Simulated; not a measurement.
# Cs4In4Mn2, a composed functional: a self-consistent calculation at fixed positions

Program: an electronic-structure code (development build), plane waves with its own PAW datasets. The cell is a known structure type with other elements put in, at an estimated volume. It was generated, and needn't be a real material.

## Input

Lengths are in Å, energies in eV and positions fractional. Keys for the starting density, mixing and convergence are left out.

```yaml
crystal:
  lattice:
    - [0.0, 0.0, 6.855937]
    - [7.647265, 0.0, 0.0]
    - [3.823633, 7.297698, -3.427968]
  atoms:
    - { symbol: Cs, position: [0.14641, 0.18569, 0.29282] }
    - { symbol: Cs, position: [0.85359, 0.81431, 0.70718] }
    - { symbol: Cs, position: [0.35359, 0.47851, 0.70718] }
    - { symbol: Cs, position: [0.64641, 0.52149, 0.29282] }
    - { symbol: In, position: [0.89905, 0.28505, 0.7981] }
    - { symbol: In, position: [0.10095, 0.71495, 0.2019] }
    - { symbol: In, position: [0.60095, 0.08315, 0.2019] }
    - { symbol: In, position: [0.39905, 0.91685, 0.7981] }
    - { symbol: Mn, position: [0.25, 0.0, 0.0] }
    - { symbol: Mn, position: [0.75, 0.0, 0.0] }
kpoints:
  mp_grid: { grid: [3, 3, 3], shift: [0.0, 0.0, 0.0] }
magnetization:
  spin_polarized: false
scf:
  occupations: { method: fermi_dirac }
  lower_state_search: "off"
hamiltonian:
  pseudopotentials: { kind: paw }
  xc: { exchange: r2scan, correlation: pbe }
basis:
  ecutwfc: 500
```

## Result

- Free energy: -52987.1835 eV per cell, -5298.7184 eV per atom (its zero depends on the PAW datasets)
- Energy extrapolated to zero smearing: -52987.0560 eV per cell
- Valence electrons: 118
- k-points at the start of the run: 8
- Spin: not polarised

Electrons near each atom are the smooth valence density's integral over a sphere (radii in Å: Cs 1.40, In 1.40, Mn 1.40). The spheres may overlap, only waves up to 11 Å⁻¹ are summed, and the values aren't ionic charges.

| Atom | Electrons |
|---|---|
| Cs 1 | 6.71 |
| Cs 2 | 6.71 |
| Cs 3 | 6.71 |
| Cs 4 | 6.71 |
| In 5 | 11.51 |
| In 6 | 11.51 |
| In 7 | 11.51 |
| In 8 | 11.51 |
| Mn 9 | 14.24 |
| Mn 10 | 14.24 |

Long-wave Fourier components of the smooth valence density, as its integral over the cell times exp(-iG·r), in electrons:

| h k l | d, Å | Re | Im |
|---|---|---|---|
| 0 0 1 | 7.298 | 34.4 | 0.00 |
| 0 1 0 | 6.774 | 34.4 | 0.00 |
| 0 1 1 | 6.774 | 34.4 | 0.00 |
| 1 -1 0 | 4.183 | -17.2 | 0.00 |
| 1 1 1 | 4.183 | 17.2 | 0.00 |
| 1 1 -1 | 4.183 | -17.2 | 0.00 |
| 1 -1 -2 | 4.183 | 17.2 | 0.00 |
| 0 1 -1 | 4.105 | 28.2 | 0.00 |
| 0 1 2 | 4.105 | 28.2 | 0.00 |
| 0 2 1 | 3.824 | -10.3 | 0.00 |
| 0 0 2 | 3.649 | -20.4 | 0.00 |
| 2 0 -1 | 3.428 | 26.3 | 0.00 |
| 0 2 0 | 3.387 | 17.6 | 0.00 |
| 0 2 2 | 3.387 | 17.6 | 0.00 |

This state isn't known to be the ground state.
